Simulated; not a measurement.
# Co2Cl4, r2SCAN: a self-consistent calculation at fixed positions

Program: an electronic-structure code (development build), plane waves with its own PAW datasets. The cell is a known structure type with other elements put in, at an estimated volume. It was generated, and needn't be a real material.

## Input

Lengths are in Å, energies in eV and positions fractional. Keys for the starting density, mixing and convergence are left out.

```yaml
crystal:
  lattice:
    - [3.59343994, 0.0, 0.0]
    - [0.0, 3.59343994, 0.0]
    - [0.0, 0.0, 10.36270269]
  atoms:
    - { symbol: Co, position: [0.0, 0.0, 0.0] }
    - { symbol: Co, position: [0.5, 0.5, 0.5] }
    - { symbol: Cl, position: [0.0, 0.5, 0.125] }
    - { symbol: Cl, position: [0.0, 0.5, 0.625] }
    - { symbol: Cl, position: [0.5, 0.0, 0.375] }
    - { symbol: Cl, position: [0.5, 0.0, 0.875] }
kpoints:
  mp_grid: { grid: [5, 5, 2], shift: [0.0, 0.0, 0.0] }
magnetization:
  spin_polarized: false
scf:
  occupations: { method: fermi_dirac, width: 0.0578 }
  lower_state_search: "off"
hamiltonian:
  pseudopotentials: { kind: paw }
  xc: r2scan
basis:
  ecutwfc: 500
```

## Result

- Free energy: -14599.3768 eV per cell, -2433.2295 eV per atom (its zero depends on the PAW datasets)
- Energy extrapolated to zero smearing: -14599.3358 eV per cell
- Valence electrons: 62
- k-points at the start of the run: 12
- Spin: not polarised

Electrons near each atom are the smooth valence density's integral over a sphere (radii in Å: Co 1.39, Cl 1.28). The spheres may overlap, only waves up to 11 Å⁻¹ are summed, and the values aren't ionic charges.

| Atom | Electrons |
|---|---|
| Co 1 | 16.70 |
| Co 2 | 16.70 |
| Cl 3 | 6.27 |
| Cl 4 | 6.27 |
| Cl 5 | 6.27 |
| Cl 6 | 6.27 |

Long-wave Fourier components of the smooth valence density, as the integral over the cell of the density times exp(-iG·r), in electrons:

| h k l | d, Å | Re | Im |
|---|---|---|---|
| 0 0 2 | 5.181 | 30.1 | 0.00 |
| 0 1 1 | 3.395 | 26.3 | 0.00 |
| 0 1 -1 | 3.395 | 26.3 | 0.00 |
| 1 0 1 | 3.395 | 26.3 | 0.00 |
| 1 0 -1 | 3.395 | 26.3 | 0.00 |
| 0 1 2 | 2.953 | 0.00 | 13.6 |
| 0 1 -2 | 2.953 | 0.00 | -13.6 |
| 1 0 2 | 2.953 | 0.00 | -13.6 |
| 1 0 -2 | 2.953 | 0.00 | 13.6 |
| 0 0 4 | 2.591 | 12.3 | 0.00 |
| 1 1 0 | 2.541 | 12.5 | 0.00 |
| 1 -1 0 | 2.541 | 12.5 | 0.00 |
| 0 1 3 | 2.490 | 22.7 | 0.00 |
| 0 1 -3 | 2.490 | 22.7 | 0.00 |

This state isn't known to be the ground state. Spin polarisation was switched off, and a magnetic state may lie much lower.
